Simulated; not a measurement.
# Br6Rb2Zr, r2SCAN: a self-consistent calculation at fixed positions

Program: an electronic-structure code (development build), plane waves with its own PAW datasets. The cell is a known structure type with other elements put in, then strained and with its atoms displaced. It was generated, and needn't be a real material.

## Input

Lengths are in Å, energies in eV and positions fractional. Keys for the starting density, mixing and convergence are left out.

```yaml
crystal:
  lattice:
    - [7.563108, -0.021653, 0.000867]
    - [-3.800306, 6.358979, 0.116712]
    - [0.000679, 0.105843, 5.829916]
  atoms:
    - { symbol: Br, position: [0.161472, 0.821155, 0.171052], spin: 0.1111 }
    - { symbol: Br, position: [0.166664, 0.331138, 0.217531], spin: 0.1111 }
    - { symbol: Br, position: [0.660808, 0.830479, 0.196748], spin: 0.1111 }
    - { symbol: Br, position: [0.839663, 0.174036, 0.793635], spin: 0.1111 }
    - { symbol: Br, position: [0.356149, 0.178746, 0.786683], spin: 0.1111 }
    - { symbol: Br, position: [0.839565, 0.682878, 0.783077], spin: 0.1111 }
    - { symbol: Rb, position: [0.328457, 0.673592, 0.694701], spin: 0.1111 }
    - { symbol: Rb, position: [0.666666, 0.337669, 0.305988], spin: 0.1111 }
    - { symbol: Zr, position: [0.984676, 0.995959, 0.00136], spin: 0.1111 }
kpoints:
  mp_grid: { grid: [3, 3, 3], shift: [0.0, 0.5, 0.0] }
magnetization:
  spin_polarized: true
scf:
  occupations: { method: fermi_dirac, width: 0.0301 }
hamiltonian:
  pseudopotentials: { kind: paw }
  xc: r2scan
basis:
  ecutwfc: 500
total_charge: 1.0
```

## Result

- Free energy: -27526.0065 eV per cell, -3058.4452 eV per atom (its zero depends on the PAW datasets)
- Energy extrapolated to zero smearing: -27525.9975 eV per cell
- Valence electrons: 71
- k-points at the start of the run: 14
- Spin: collinear
- Total spin moment of the cell: about 1.0 μB

Electrons near each atom are the smooth valence density's integral over a sphere (radii in Å: Br 1.40, Rb 1.40, Zr 1.40). The spheres may overlap, only waves up to 11 Å⁻¹ are summed, and the values aren't ionic charges. The spin moments are the program's own, from other spheres that don't overlap.

| Atom | Electrons | Spin moment, μB |
|---|---|---|
| Br 1 | 6.13 | 0.17 |
| Br 2 | 6.13 | 0.11 |
| Br 3 | 6.22 | 0.05 |
| Br 4 | 6.19 | 0.08 |
| Br 5 | 6.04 | 0.24 |
| Br 6 | 6.20 | 0.08 |
| Rb 7 | 7.43 | 0.00 |
| Rb 8 | 7.43 | 0.00 |
| Zr 9 | 10.31 | -0.01 |

Long-wave Fourier components of the smooth valence density, as its integral over the cell times exp(-iG·r), in electrons:

| h k l | d, Å | Re | Im |
|---|---|---|---|
| 1 -1 0 | 6.513 | 7.84 | 0.48 |
| 1 0 0 | 6.480 | 8.25 | 1.07 |
| 0 1 0 | 6.345 | 7.93 | 0.62 |
| 0 0 1 | 5.827 | 14.2 | 0.56 |
| 1 -1 -1 | 4.383 | 11.8 | 0.94 |
| 1 0 1 | 4.374 | 13.4 | 0.48 |
| 0 1 1 | 4.372 | 9.57 | 2.23 |
| 1 -1 1 | 4.303 | 9.22 | -0.25 |
| 1 0 -1 | 4.292 | 9.19 | 0.46 |
| 0 1 -1 | 4.216 | 13.9 | 0.68 |
| 2 -1 0 | 3.781 | 9.77 | 2.82 |
| 1 -2 0 | 3.701 | 9.71 | 0.97 |
| 1 1 0 | 3.683 | 9.72 | 1.91 |
| 2 -2 0 | 3.257 | -7.61 | 0.64 |

This state isn't known to be the ground state.
